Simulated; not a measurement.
# Sb4V2O10, PBEsol: a self-consistent calculation at fixed positions

Program: an electronic-structure code (development build), plane waves with its own PAW datasets. The cell is strained, with displaced atoms. It was generated, and needn't be a real material.

## Input

Lengths are in Å, energies in eV and positions fractional. Keys for the starting density, mixing and convergence are left out.

```yaml
crystal:
  lattice:
    - [8.86525668, 2.33034472, 0.11975429]
    - [8.87654004, -2.37269851, 0.11841407]
    - [0.41439137, -0.00269427, -5.34757839]
  atoms:
    - { symbol: Sb, position: [0.85583471, 0.46128305, 0.84576945], spin: 0.0 }
    - { symbol: Sb, position: [0.56222971, 0.11282116, 0.63718079], spin: 0.0 }
    - { symbol: Sb, position: [0.12492399, 0.56081657, 0.1473629], spin: 0.0 }
    - { symbol: Sb, position: [0.45221592, 0.87548034, 0.34004425], spin: 0.0 }
    - { symbol: V, position: [0.38647641, 0.61273577, 0.76678155], spin: 2.0 }
    - { symbol: V, position: [0.61779748, 0.37999132, 0.23841713], spin: 2.0 }
    - { symbol: O, position: [0.03050638, 0.96506725, 0.76242422], spin: 0.0 }
    - { symbol: O, position: [0.9689073, 0.03975899, 0.24965176], spin: 0.0 }
    - { symbol: O, position: [0.58293841, 0.56204239, 0.97711409], spin: 0.0 }
    - { symbol: O, position: [0.41027933, 0.44385907, 0.52856241], spin: 0.0 }
    - { symbol: O, position: [0.42756099, 0.42539063, 0.01848366], spin: 0.0 }
    - { symbol: O, position: [0.58504808, 0.54800296, 0.47963515], spin: 0.0 }
    - { symbol: O, position: [0.60638048, 0.80039724, 0.64389461], spin: 0.0 }
    - { symbol: O, position: [0.20846128, 0.38693902, 0.87727974], spin: 0.0 }
    - { symbol: O, position: [0.37679424, 0.21078856, 0.37798848], spin: 0.0 }
    - { symbol: O, position: [0.78644977, 0.62207331, 0.14792175], spin: 0.0 }
kpoints:
  mp_grid: { grid: [4, 4, 4], shift: [0.5, 0.0, 0.5] }
magnetization:
  spin_polarized: true
scf:
  occupations: { method: methfessel_paxton, width: 0.1572 }
hamiltonian:
  pseudopotentials: { kind: paw }
  xc: pbesol
basis:
  ecutwfc: 420
```

## Result

- Free energy: -37010.6872 eV per cell, -2313.1680 eV per atom (its zero depends on the PAW datasets)
- Energy extrapolated to zero smearing: -37010.6872 eV per cell
- Valence electrons: 146
- k-points at the start of the run: 32
- Spin: collinear
- Total spin moment of the cell: about 0.0 μB

Electrons near each atom are the smooth valence density's integral over a sphere (radii in Å: Sb 1.40, V 1.40, O 0.95). The spheres may overlap, only waves up to 11 Å⁻¹ are summed, and the values aren't ionic charges. The spin moments are the program's own, from other spheres that don't overlap.

| Atom | Electrons | Spin moment, μB |
|---|---|---|
| Sb 1 | 13.81 | 0.00 |
| Sb 2 | 13.76 | 0.00 |
| Sb 3 | 13.81 | 0.00 |
| Sb 4 | 13.68 | 0.00 |
| V 5 | 13.98 | 0.55 |
| V 6 | 14.04 | -0.53 |
| O 7 | 5.61 | -0.07 |
| O 8 | 5.65 | 0.06 |
| O 9 | 5.90 | 0.00 |
| O 10 | 5.75 | 0.00 |
| O 11 | 5.88 | 0.01 |
| O 12 | 5.74 | 0.00 |
| O 13 | 5.85 | 0.00 |
| O 14 | 5.83 | 0.00 |
| O 15 | 5.88 | 0.00 |
| O 16 | 5.86 | 0.00 |

Long-wave Fourier components of the smooth valence density, as its integral over the cell times exp(-iG·r), in electrons:

| h k l | d, Å | Re | Im |
|---|---|---|---|
| 1 1 0 | 8.854 | 7.17 | 0.58 |
| 0 0 1 | 5.353 | 2.00 | -0.37 |
| 1 1 1 | 4.716 | 3.04 | -0.05 |
| 0 1 0 | 4.551 | -34.3 | 1.04 |
| 1 0 0 | 4.540 | -34.7 | 1.84 |
| 1 1 -1 | 4.456 | 2.93 | -1.35 |
| 2 2 0 | 4.427 | 6.60 | 0.44 |
| 1 2 0 | 3.687 | 9.57 | -1.50 |
| 2 1 0 | 3.670 | 16.7 | 0.92 |
| 2 2 1 | 3.524 | 0.38 | 0.38 |
| 0 1 1 | 3.497 | -27.1 | 0.87 |
| 1 0 1 | 3.490 | 22.9 | -1.07 |
| 0 1 -1 | 3.438 | -25.2 | 2.44 |
| 1 0 -1 | 3.436 | 24.1 | 0.05 |

This state isn't known to be the ground state.
